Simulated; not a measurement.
# Mg2Os2Ce, PBE: a self-consistent calculation at fixed positions

Program: an electronic-structure code (development build), plane waves with its own PAW datasets. The cell is a known structure type with other elements put in, then strained and with its atoms displaced. It was generated, and needn't be a real material.

## Input

Lengths are in Å, energies in eV and positions fractional. Keys for the starting density, mixing and convergence are left out.

```yaml
crystal:
  lattice:
    - [4.082641, -0.090414, 0.030065]
    - [-0.090414, 4.135992, -0.020051]
    - [0.040782, -0.027198, 5.639413]
  atoms:
    - { symbol: Mg, position: [0.072249, 0.516547, 0.465081], spin: 0.0 }
    - { symbol: Mg, position: [0.486789, 0.939846, 0.494306], spin: 0.0 }
    - { symbol: Os, position: [0.529335, 0.510633, 0.24059], spin: 2.0 }
    - { symbol: Os, position: [0.476839, 0.490456, 0.792931], spin: -2.0 }
    - { symbol: Ce, position: [0.956469, 0.957263, 0.951174], spin: 1.0 }
kpoints:
  mp_grid: { grid: [5, 4, 3], shift: [0.0, 0.5, 0.5] }
magnetization:
  spin_polarized: true
scf:
  occupations: { method: cold, width: 0.0123 }
hamiltonian:
  pseudopotentials: { kind: paw }
  xc: pbe
basis:
  ecutwfc: 420
```

## Result

- Free energy: -33189.3529 eV per cell, -6637.8706 eV per atom (its zero depends on the PAW datasets)
- Energy extrapolated to zero smearing: -33189.3529 eV per cell
- Valence electrons: 64
- k-points at the start of the run: 30
- Spin: collinear
- Total spin moment of the cell: about 0.1 μB

Electrons near each atom are the smooth valence density's integral over a sphere (radii in Å: Mg 1.40, Os 1.40, Ce 1.40). The spheres may overlap, only waves up to 11 Å⁻¹ are summed, and the values aren't ionic charges. The spin moments are the program's own, from other spheres that don't overlap.

| Atom | Electrons | Spin moment, μB |
|---|---|---|
| Mg 1 | 9.80 | 0.00 |
| Mg 2 | 9.71 | 0.00 |
| Os 3 | 15.09 | 0.01 |
| Os 4 | 14.96 | 0.01 |
| Ce 5 | 9.39 | 0.02 |

Long-wave Fourier components of the smooth valence density, as its integral over the cell times exp(-iG·r), in electrons:

| h k l | d, Å | Re | Im |
|---|---|---|---|
| 0 0 1 | 5.639 | -4.58 | -0.06 |
| 0 1 0 | 4.133 | -17.5 | 5.89 |
| 1 0 0 | 4.079 | -17.3 | -1.92 |
| 0 1 -1 | 3.348 | 0.97 | -5.58 |
| 1 0 1 | 3.328 | 4.76 | 5.61 |
| 0 1 1 | 3.319 | 3.16 | 1.01 |
| 1 0 -1 | 3.283 | 0.53 | 4.24 |
| 1 -1 0 | 2.969 | 8.84 | 4.36 |
| 1 1 0 | 2.842 | 7.98 | 2.31 |
| 0 0 2 | 2.819 | 0.68 | 9.24 |
| 1 -1 1 | 2.646 | 17.5 | -1.72 |
| 1 -1 -1 | 2.609 | 19.2 | -6.46 |
| 1 1 1 | 2.541 | 13.2 | 3.49 |
| 1 1 -1 | 2.534 | 19.4 | -0.68 |

This state isn't known to be the ground state. An open f shell has many self-consistent states, and a run often ends in a higher one.
